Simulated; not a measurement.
# H3LiPr, PBE: a self-consistent calculation at fixed positions

Program: an electronic-structure code (development build), plane waves with its own PAW datasets. The cell is a known structure type with other elements put in, then strained and with its atoms displaced. It was generated, and needn't be a real material.

## Input

Lengths are in Å, energies in eV and positions fractional. Keys for the starting density, mixing and convergence are left out.

```yaml
crystal:
  lattice:
    - [3.696864, -0.003294, -0.025597]
    - [-0.003294, 3.791164, 0.003099]
    - [-0.025597, 0.003099, 3.752815]
  atoms:
    - { symbol: H, position: [0.522394, 0.976945, 0.9984] }
    - { symbol: H, position: [0.045717, 0.508388, 0.010109] }
    - { symbol: H, position: [0.977822, 0.988577, 0.498021] }
    - { symbol: Li, position: [0.01796, 0.015197, 0.072418] }
    - { symbol: Pr, position: [0.489794, 0.4551, 0.546993] }
kpoints:
  mp_grid: { grid: [5, 5, 5], shift: [0.5, 0.0, 0.5] }
magnetization:
  spin_polarized: false
scf:
  occupations: { method: fermi_dirac }
  lower_state_search: "off"
hamiltonian:
  pseudopotentials: { kind: paw }
  xc: pbe
basis:
  ecutwfc: 420
```

## Result

- Free energy: -7188.1406 eV per cell, -1437.6281 eV per atom (its zero depends on the PAW datasets)
- Energy extrapolated to zero smearing: -7187.8823 eV per cell
- Valence electrons: 19
- k-points at the start of the run: 63
- Spin: not polarised

Electrons near each atom are the smooth valence density's integral over a sphere (radii in Å: H 0.66, Li 1.40, Pr 1.40). The spheres may overlap, only waves up to 11 Å⁻¹ are summed, and the values aren't ionic charges.

| Atom | Electrons |
|---|---|
| H 1 | 0.64 |
| H 2 | 0.64 |
| H 3 | 0.65 |
| Li 4 | 3.27 |
| Pr 5 | 10.44 |

Long-wave Fourier components of the smooth valence density, as its integral over the cell times exp(-iG·r), in electrons:

| h k l | d, Å | Re | Im |
|---|---|---|---|
| 0 1 0 | 3.791 | -4.17 | -2.08 |
| 0 0 1 | 3.752 | -4.29 | 1.15 |
| 1 0 0 | 3.697 | -4.31 | -0.72 |
| 0 1 1 | 2.669 | 5.52 | -0.86 |
| 0 1 -1 | 2.665 | 4.90 | 3.24 |
| 1 0 -1 | 2.652 | 5.30 | 2.10 |
| 1 -1 0 | 2.649 | 5.66 | -0.63 |
| 1 1 0 | 2.644 | 5.42 | 1.58 |
| 1 0 1 | 2.615 | 5.18 | -2.24 |
| 1 -1 -1 | 2.175 | -3.22 | 0.65 |
| 1 1 -1 | 2.171 | -2.50 | -1.38 |
| 1 -1 1 | 2.153 | -2.76 | 1.01 |
| 1 1 1 | 2.153 | -3.30 | -1.03 |
| 0 2 0 | 1.896 | 4.48 | 1.01 |

This state isn't known to be the ground state.
